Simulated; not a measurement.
# Rb2Zn4Br6, a composed functional: a self-consistent calculation at fixed positions

Program: an electronic-structure code (development build), plane waves with its own PAW datasets. The cell is a known structure type with other elements put in, at an estimated volume. It was generated, and needn't be a real material.

## Input

Lengths are in Å, energies in eV and positions fractional. Keys for the starting density, mixing and convergence are left out.

```yaml
crystal:
  lattice:
    - [4.935752, 6.174065, 0.0]
    - [4.935752, -6.174065, 0.0]
    - [0.0, 0.0, -5.813365]
  atoms:
    - { symbol: Rb, position: [0.678, 0.322, 0.75] }
    - { symbol: Rb, position: [0.322, 0.678, 0.25] }
    - { symbol: Zn, position: [0.844, 0.844, 0.0] }
    - { symbol: Zn, position: [0.156, 0.156, 0.5] }
    - { symbol: Zn, position: [0.156, 0.156, 0.0] }
    - { symbol: Zn, position: [0.844, 0.844, 0.5] }
    - { symbol: Br, position: [0.1181, 0.8819, 0.75] }
    - { symbol: Br, position: [0.8819, 0.1181, 0.25] }
    - { symbol: Br, position: [0.596, 0.8332, 0.75] }
    - { symbol: Br, position: [0.404, 0.1668, 0.25] }
    - { symbol: Br, position: [0.8332, 0.596, 0.25] }
    - { symbol: Br, position: [0.1668, 0.404, 0.75] }
kpoints:
  mp_grid: { grid: [3, 3, 3], shift: [0.5, 0.5, 0.0] }
magnetization:
  spin_polarized: false
scf:
  occupations: { method: fermi_dirac, width: 0.0215 }
  lower_state_search: "off"
hamiltonian:
  pseudopotentials: { kind: paw }
  xc: { exchange: { rpw86: 0.63, slater: 0.37 }, correlation: pbe }
basis:
  ecutwfc: 420
```

## Result

- Free energy: -36218.8416 eV per cell, -3018.2368 eV per atom (its zero depends on the PAW datasets)
- Energy extrapolated to zero smearing: -36218.8241 eV per cell
- Valence electrons: 108
- k-points at the start of the run: 8
- Spin: not polarised

Electrons near each atom are the smooth valence density's integral over a sphere (radii in Å: Rb 1.40, Zn 1.40, Br 1.40). The spheres may overlap, only waves up to 11 Å⁻¹ are summed, and the values aren't ionic charges.

| Atom | Electrons |
|---|---|
| Rb 1 | 7.43 |
| Rb 2 | 7.43 |
| Zn 3 | 11.37 |
| Zn 4 | 11.37 |
| Zn 5 | 11.37 |
| Zn 6 | 11.37 |
| Br 7 | 6.17 |
| Br 8 | 6.17 |
| Br 9 | 6.14 |
| Br 10 | 6.14 |
| Br 11 | 6.14 |
| Br 12 | 6.14 |

Long-wave Fourier components of the smooth valence density, as its integral over the cell times exp(-iG·r), in electrons:

| h k l | d, Å | Re | Im |
|---|---|---|---|
| 0 1 0 | 7.710 | 23.3 | 0.00 |
| 1 0 0 | 7.710 | 23.3 | 0.00 |
| 1 -1 0 | 6.174 | 37.1 | 0.00 |
| 1 1 0 | 4.936 | -11.0 | 0.00 |
| 0 1 1 | 4.642 | 1.58 | 0.00 |
| 0 1 -1 | 4.642 | -1.58 | 0.00 |
| 1 0 1 | 4.642 | -1.58 | 0.00 |
| 1 0 -1 | 4.642 | 1.58 | 0.00 |
| 1 -1 1 | 4.232 | -0.04 | 0.00 |
| 1 -1 -1 | 4.232 | 0.04 | 0.00 |
| 0 2 0 | 3.855 | -21.5 | 0.00 |
| 2 0 0 | 3.855 | -21.5 | 0.00 |
| 1 -2 0 | 3.799 | 28.7 | 0.00 |
| 2 -1 0 | 3.799 | 28.7 | 0.00 |

This state isn't known to be the ground state.
